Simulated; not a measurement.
# Bi2O4Br2Sr2, r2SCAN: a self-consistent calculation at fixed positions

Program: an electronic-structure code (development build), plane waves with its own PAW datasets. The cell is a slab in vacuum. It was generated, and needn't be a real material.

## Input

Lengths are in Å, energies in eV and positions fractional. Keys for the starting density, mixing and convergence are left out.

```yaml
crystal:
  lattice:
    - [8.098419, 0.0, 0.0]
    - [1.900601, -6.542664, 0.0]
    - [0.0, 0.0, 12.64681]
  atoms:
    - { symbol: Bi, position: [0.84218, 0.867513, 0.060742] }
    - { symbol: Bi, position: [0.520761, 0.259025, 0.168151] }
    - { symbol: O, position: [0.056387, 0.04431, 0.037866] }
    - { symbol: O, position: [0.564636, 0.033651, 0.042935] }
    - { symbol: O, position: [0.304533, 0.117671, 0.195354] }
    - { symbol: O, position: [0.807227, 0.135218, 0.195687] }
    - { symbol: Br, position: [0.171902, 0.677875, 0.270353] }
    - { symbol: Br, position: [0.68147, 0.658057, 0.26739] }
    - { symbol: Sr, position: [0.997761, 0.309965, 0.157202] }
    - { symbol: Sr, position: [0.352279, 0.835432, 0.066601] }
kpoints:
  mp_grid: { grid: [3, 3, 1], shift: [0.5, 0.0, 0.0] }
magnetization:
  spin_polarized: false
scf:
  occupations: { method: fermi_dirac }
  lower_state_search: "off"
hamiltonian:
  pseudopotentials: { kind: paw }
  xc: r2scan
basis:
  ecutwfc: 500
```

## Result

- Free energy: -39796.0853 eV per cell, -3979.6085 eV per atom (its zero depends on the PAW datasets)
- Energy extrapolated to zero smearing: -39796.0851 eV per cell
- Valence electrons: 88
- k-points at the start of the run: 5
- Spin: not polarised

Electrons near each atom are the smooth valence density's integral over a sphere (radii in Å: Bi 1.40, O 0.95, Br 1.40, Sr 1.40). The spheres may overlap, only waves up to 11 Å⁻¹ are summed, and the values aren't ionic charges.

| Atom | Electrons |
|---|---|
| Bi 1 | 12.54 |
| Bi 2 | 12.66 |
| O 3 | 5.57 |
| O 4 | 5.64 |
| O 5 | 5.55 |
| O 6 | 5.57 |
| Br 7 | 6.03 |
| Br 8 | 6.02 |
| Sr 9 | 8.13 |
| Sr 10 | 8.02 |

Long-wave Fourier components of the smooth valence density, as the integral over the cell of the density times exp(-iG·r), in electrons:

| h k l | d, Å | Re | Im |
|---|---|---|---|
| 0 0 1 | 12.647 | 47.6 | -57.2 |
| 1 0 0 | 7.777 | -1.72 | 6.33 |
| 1 0 1 | 6.625 | 3.46 | 8.36 |
| 1 0 -1 | 6.625 | -2.48 | 1.78 |
| 0 1 0 | 6.543 | 22.8 | -4.72 |
| 0 0 2 | 6.323 | -5.73 | -42.7 |
| 1 1 0 | 5.879 | 0.00 | 8.33 |
| 0 1 1 | 5.811 | 14.7 | -8.87 |
| 0 1 -1 | 5.811 | 32.4 | 4.04 |
| 1 1 1 | 5.331 | 4.40 | 5.52 |
| 1 1 -1 | 5.331 | -5.37 | 5.85 |
| 1 0 2 | 4.906 | 8.56 | 4.69 |
| 1 0 -2 | 4.906 | 0.68 | -0.03 |
| 0 1 2 | 4.547 | 3.87 | -2.78 |

This state isn't known to be the ground state.
